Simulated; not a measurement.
# OsCs2O6H4, a composed functional: a self-consistent calculation at fixed positions

Program: an electronic-structure code (development build), plane waves with its own PAW datasets. The cell is a known structure type with other elements put in, at an estimated volume. It was generated, and needn't be a real material.

## Input

Lengths are in Å, energies in eV and positions fractional. Keys for the starting density, mixing and convergence are left out.

```yaml
crystal:
  lattice:
    - [0.0, 5.76175377, 0.0]
    - [5.76175377, 0.0, 0.0]
    - [2.88087689, 2.88087689, -4.85699221]
  atoms:
    - { symbol: Os, position: [0.5, 0.5, 0.0], spin: 2.0 }
    - { symbol: Cs, position: [0.25, 0.75, 0.5], spin: 0.0 }
    - { symbol: Cs, position: [0.75, 0.25, 0.5], spin: 0.0 }
    - { symbol: O, position: [0.3147, 0.3147, 0.3706], spin: 0.0 }
    - { symbol: O, position: [0.6853, 0.6853, 0.6294], spin: 0.0 }
    - { symbol: O, position: [0.752, 0.752, 0.0], spin: 0.0 }
    - { symbol: O, position: [0.752, 0.248, 0.0], spin: 0.0 }
    - { symbol: O, position: [0.248, 0.248, 0.0], spin: 0.0 }
    - { symbol: O, position: [0.248, 0.752, 0.0], spin: 0.0 }
    - { symbol: H, position: [0.874797, 0.874797, 0.0], spin: 0.0 }
    - { symbol: H, position: [0.874797, 0.125203, 0.0], spin: 0.0 }
    - { symbol: H, position: [0.125203, 0.125203, 0.0], spin: 0.0 }
    - { symbol: H, position: [0.125203, 0.874797, 0.0], spin: 0.0 }
kpoints:
  mp_grid: { grid: [4, 4, 4], shift: [0.0, 0.0, 0.5] }
magnetization:
  spin_polarized: true
scf:
  occupations: { method: fermi_dirac }
hamiltonian:
  pseudopotentials: { kind: paw }
  xc:
    exchange: { pbe: { weight: 1.0, kappa: 0.664, mu: 0.2139 } }
    correlation: { pbe: 1.0 }
basis:
  ecutwfc: 420
```

## Result

- Free energy: -26151.6117 eV per cell, -2011.6624 eV per atom (its zero depends on the PAW datasets)
- Energy extrapolated to zero smearing: -26151.5404 eV per cell
- Valence electrons: 74
- k-points at the start of the run: 11
- Spin: collinear, with every site's spin moment under 0.01 μB

Electrons near each atom are the smooth valence density's integral over a sphere (radii in Å: Os 1.40, Cs 1.40, O 0.95, H 0.66). The spheres may overlap, only waves up to 11 Å⁻¹ are summed, and the values aren't ionic charges.

| Atom | Electrons |
|---|---|
| Os 1 | 15.51 |
| Cs 2 | 6.73 |
| Cs 3 | 6.73 |
| O 4 | 5.66 |
| O 5 | 5.66 |
| O 6 | 5.79 |
| O 7 | 5.79 |
| O 8 | 5.79 |
| O 9 | 5.79 |
| H 10 | 0.98 |
| H 11 | 0.98 |
| H 12 | 0.98 |
| H 13 | 0.98 |

Long-wave Fourier components of the smooth valence density, as its integral over the cell times exp(-iG·r), in electrons:

| h k l | d, Å | Re | Im |
|---|---|---|---|
| 0 1 1 | 4.956 | -14.3 | 0.00 |
| 1 0 1 | 4.956 | -14.3 | 0.00 |
| 0 1 0 | 4.956 | -14.3 | 0.00 |
| 1 0 0 | 4.956 | -14.3 | 0.00 |
| 0 0 1 | 4.857 | 18.2 | 0.00 |
| 1 1 1 | 4.074 | 12.9 | 0.00 |
| 1 -1 0 | 4.074 | 12.9 | 0.00 |
| 1 1 0 | 3.121 | 10.2 | 0.00 |
| 1 1 2 | 3.121 | 10.2 | 0.00 |
| 1 -1 1 | 3.121 | 10.2 | 0.00 |
| 1 -1 -1 | 3.121 | 10.2 | 0.00 |
| 0 2 1 | 2.881 | 4.96 | 0.00 |
| 2 0 1 | 2.881 | 4.96 | 0.00 |
| 0 1 -1 | 2.823 | 1.33 | 0.00 |

This state isn't known to be the ground state.
